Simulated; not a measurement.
# S4BH, a composed functional: a self-consistent calculation at fixed positions

Program: an electronic-structure code (development build), plane waves with its own PAW datasets. The cell is a known structure type with other elements put in, then strained and with its atoms displaced. It was generated, and needn't be a real material.

## Input

Lengths are in Å, energies in eV and positions fractional. Keys for the starting density, mixing and convergence are left out.

```yaml
crystal:
  lattice:
    - [0.070657, 5.082126, -0.013096]
    - [5.454691, 0.075368, 0.029841]
    - [2.738588, 2.590022, -4.304028]
  atoms:
    - { symbol: S, position: [0.372138, 0.270449, 0.785487] }
    - { symbol: S, position: [0.783139, 0.907792, 0.840091] }
    - { symbol: S, position: [0.584536, 0.104885, 0.253564] }
    - { symbol: S, position: [0.207554, 0.685418, 0.198995] }
    - { symbol: B, position: [0.41478, 0.954033, 0.052608] }
    - { symbol: H, position: [0.040427, 0.024388, 0.963553] }
kpoints:
  mp_grid: { grid: [3, 2, 3], shift: [0, 0, 0] }
magnetization:
  spin_polarized: false
scf:
  occupations: { method: fermi_dirac, width: 0.0903 }
hamiltonian:
  pseudopotentials: { kind: paw }
  xc: { exchange: pbe, correlation: pbe, exx: { coeff: 0.054 } }
basis:
  ecutwfc: 420
```

## Result

The hybrid ran on the mesh above. Its free energy and density were then corrected to a 4×4×4 mesh, by adding the change that a PBE run showed between the two meshes.

- Free energy: -3773.8008 eV per cell, -628.9668 eV per atom (its zero depends on the PAW datasets)
- Valence electrons: 28
- k-points at the start of the run: 10
- Spin: not polarised

Electrons near each atom are the smooth valence density's integral over a sphere (radii in Å: S 1.32, B 1.15, H 0.66). The spheres may overlap, only waves up to 11 Å⁻¹ are summed, and the values aren't ionic charges.

| Atom | Electrons |
|---|---|
| S 1 | 5.36 |
| S 2 | 5.24 |
| S 3 | 4.96 |
| S 4 | 5.79 |
| B 5 | 4.40 |
| H 6 | 0.54 |

Long-wave Fourier components of the smooth valence density, as its integral over the cell times exp(-iG·r), in electrons:

| h k l | d, Å | Re | Im |
|---|---|---|---|
| 0 1 0 | 4.632 | 7.35 | -0.08 |
| 0 1 1 | 4.586 | 7.16 | 2.16 |
| 1 0 1 | 4.388 | -3.08 | 0.19 |
| 1 0 0 | 4.367 | -5.41 | -2.10 |
| 0 0 1 | 4.312 | 6.83 | -1.03 |
| 1 1 1 | 3.770 | -1.31 | -2.61 |
| 1 -1 0 | 3.667 | -2.82 | -0.10 |
| 1 1 0 | 2.843 | -1.67 | 6.15 |
| 1 1 2 | 2.833 | -1.61 | -8.47 |
| 1 -1 1 | 2.809 | -0.19 | 8.12 |
| 1 -1 -1 | 2.778 | -0.04 | -7.68 |
| 0 2 1 | 2.726 | -4.34 | 0.61 |
| 0 1 -1 | 2.555 | 0.36 | 0.77 |
| 2 0 1 | 2.540 | -5.01 | 0.44 |

This state isn't known to be the ground state.
